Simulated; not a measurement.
# Ni4N8, PBE +U: a self-consistent calculation at fixed positions

Program: an electronic-structure code (development build), plane waves with its own PAW datasets. The cell is a known structure type with other elements put in, at an estimated volume. It was generated, and needn't be a real material.

## Input

Lengths are in Å, energies in eV and positions fractional. Keys for the starting density, mixing and convergence are left out.

```yaml
crystal:
  lattice:
    - [4.41962683, 4.41962683, 0.0]
    - [4.41962683, -4.41962683, 0.0]
    - [0.0, 0.0, 3.04680468]
  atoms:
    - { symbol: Ni, position: [0.0, 0.0, 0.0], spin: 2.0 }
    - { symbol: Ni, position: [0.5, 0.5, 0.0], spin: 2.0 }
    - { symbol: Ni, position: [0.0, 0.5, 0.5], spin: -2.0 }
    - { symbol: Ni, position: [0.5, 0.0, 0.5], spin: -2.0 }
    - { symbol: "N", position: [0.31, 0.0, 0.0], spin: 0.0 }
    - { symbol: "N", position: [0.81, 0.5, 0.0], spin: 0.0 }
    - { symbol: "N", position: [0.0, 0.19, 0.5], spin: 0.0 }
    - { symbol: "N", position: [0.5, 0.69, 0.5], spin: 0.0 }
    - { symbol: "N", position: [0.19, 0.5, 0.0], spin: 0.0 }
    - { symbol: "N", position: [0.69, 0.0, 0.0], spin: 0.0 }
    - { symbol: "N", position: [0.0, 0.81, 0.5], spin: 0.0 }
    - { symbol: "N", position: [0.5, 0.31, 0.5], spin: 0.0 }
kpoints:
  mp_grid: { grid: [3, 3, 6], shift: [0.5, 0.5, 0.5] }
magnetization:
  spin_polarized: true
scf:
  occupations: { method: gaussian, width: 0.0683 }
hamiltonian:
  pseudopotentials: { kind: paw }
  xc: pbe
  hubbard:
    projectors: all-electron-atomic
    sites: [{ species: Ni, l: d, u_eff: 2.19 }]
basis:
  ecutwfc: 420
```

## Result

- Free energy: -26409.7004 eV per cell, -2200.8084 eV per atom (its zero depends on the PAW datasets)
- Energy extrapolated to zero smearing: -26409.6951 eV per cell
- Valence electrons: 112
- k-points at the start of the run: 27 (the crystal's symmetry wasn't imposed)
- Spin: collinear
- Total spin moment of the cell: about -0.1 μB

Electrons near each atom are the smooth valence density's integral over a sphere (radii in Å: Ni 1.38, N 1.02). The spheres may overlap, only waves up to 11 Å⁻¹ are summed, and the values aren't ionic charges. The spin moments are the program's own, from other spheres that don't overlap.

| Atom | Electrons | Spin moment, μB |
|---|---|---|
| Ni 1 | 18.77 | -0.04 |
| Ni 2 | 18.77 | -0.04 |
| Ni 3 | 18.77 | -0.04 |
| Ni 4 | 18.77 | -0.04 |
| N 5 | 4.59 | 0.61 |
| N 6 | 4.59 | 0.61 |
| N 7 | 4.59 | -0.60 |
| N 8 | 4.59 | -0.60 |
| N 9 | 4.59 | -0.60 |
| N 10 | 4.59 | -0.60 |
| N 11 | 4.59 | 0.61 |
| N 12 | 4.59 | 0.61 |

Long-wave Fourier components of the smooth valence density, as its integral over the cell times exp(-iG·r), in electrons:

| h k l | d, Å | Re | Im |
|---|---|---|---|
| 0 2 0 | 3.125 | 58.5 | 0.00 |
| 2 0 0 | 3.125 | 58.5 | 0.00 |
| 1 1 1 | 2.509 | 40.9 | 0.00 |
| 1 1 -1 | 2.509 | 40.9 | 0.00 |
| 1 -1 1 | 2.509 | 40.9 | 0.00 |
| 1 -1 -1 | 2.509 | 40.9 | 0.00 |
| 2 2 0 | 2.210 | 31.4 | 0.00 |
| 2 -2 0 | 2.210 | 31.3 | 0.00 |
| 0 2 1 | 2.182 | 15.7 | 0.00 |
| 0 2 -1 | 2.182 | 15.7 | 0.00 |
| 2 0 1 | 2.182 | -15.7 | 0.00 |
| 2 0 -1 | 2.182 | -15.7 | 0.00 |
| 1 3 0 | 1.976 | -9.94 | 0.00 |
| 1 -3 0 | 1.976 | -9.99 | 0.00 |

This state isn't known to be the ground state.
